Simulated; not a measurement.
# Nb5Pd4P4, a composed functional: a self-consistent calculation at fixed positions

Program: an electronic-structure code (development build), plane waves with its own PAW datasets. The cell is strained, with displaced atoms. It was generated, and needn't be a real material.

## Input

Lengths are in Å, energies in eV and positions fractional. Keys for the starting density, mixing and convergence are left out.

```yaml
crystal:
  lattice:
    - [0.032381, -0.046187, 3.690205]
    - [5.305689, -5.226936, 1.956412]
    - [5.141911, 5.095539, -1.864662]
  atoms:
    - { symbol: Nb, position: [0.04505, 0.972911, 0.015497] }
    - { symbol: Nb, position: [0.420429, 0.912309, 0.700108] }
    - { symbol: Nb, position: [0.325938, 0.295155, 0.931165] }
    - { symbol: Nb, position: [0.634525, 0.07621, 0.306788] }
    - { symbol: Nb, position: [0.745241, 0.703301, 0.091159] }
    - { symbol: Pd, position: [0.077258, 0.300866, 0.504086] }
    - { symbol: Pd, position: [0.449414, 0.49004, 0.302603] }
    - { symbol: Pd, position: [0.843523, 0.724379, 0.459633] }
    - { symbol: Pd, position: [0.595181, 0.529247, 0.726943] }
    - { symbol: P, position: [0.202841, 0.802678, 0.302851] }
    - { symbol: P, position: [0.078637, 0.710113, 0.826794] }
    - { symbol: P, position: [0.82439, 0.162379, 0.686186] }
    - { symbol: P, position: [0.964359, 0.287362, 0.153758] }
kpoints:
  mp_grid: { grid: [5, 3, 3], shift: [0.5, 0.0, 0.0] }
magnetization:
  spin_polarized: false
scf:
  occupations: { method: fermi_dirac }
  lower_state_search: "off"
hamiltonian:
  pseudopotentials: { kind: paw }
  xc: { exchange: { rpw86: 0.23, b88: 0.77 }, correlation: pbe }
basis:
  ecutwfc: 420
```

## Result

- Free energy: -53902.6106 eV per cell, -4146.3547 eV per atom (its zero depends on the PAW datasets)
- Energy extrapolated to zero smearing: -53902.4970 eV per cell
- Valence electrons: 157
- k-points at the start of the run: 23
- Spin: not polarised

Electrons near each atom are the smooth valence density's integral over a sphere (radii in Å: Nb 1.40, Pd 1.40, P 1.39). The spheres may overlap, only waves up to 11 Å⁻¹ are summed, and the values aren't ionic charges.

| Atom | Electrons |
|---|---|
| Nb 1 | 11.78 |
| Nb 2 | 11.46 |
| Nb 3 | 11.40 |
| Nb 4 | 11.39 |
| Nb 5 | 11.65 |
| Pd 6 | 17.56 |
| Pd 7 | 17.60 |
| Pd 8 | 17.82 |
| Pd 9 | 17.50 |
| P 10 | 5.76 |
| P 11 | 5.25 |
| P 12 | 4.97 |
| P 13 | 5.10 |

Long-wave Fourier components of the smooth valence density, as its integral over the cell times exp(-iG·r), in electrons:

| h k l | d, Å | Re | Im |
|---|---|---|---|
| 0 1 0 | 7.417 | -14.5 | 5.67 |
| 0 0 1 | 7.233 | -15.1 | -5.23 |
| 0 1 1 | 5.222 | 12.3 | 0.37 |
| 0 1 -1 | 5.136 | 11.0 | 0.83 |
| 0 2 0 | 3.708 | -2.85 | 3.15 |
| 0 0 2 | 3.617 | -0.32 | 7.24 |
| 1 1 -1 | 3.500 | -8.72 | 4.79 |
| 1 1 0 | 3.497 | -5.84 | -5.02 |
| 1 0 -1 | 3.460 | -8.46 | -3.21 |
| 1 0 0 | 3.445 | -6.59 | 7.96 |
| 0 2 1 | 3.322 | 1.90 | 2.13 |
| 0 2 -1 | 3.278 | 14.5 | -2.70 |
| 0 1 2 | 3.272 | 15.0 | -10.2 |
| 0 1 -2 | 3.230 | 4.80 | 1.22 |

This state isn't known to be the ground state.
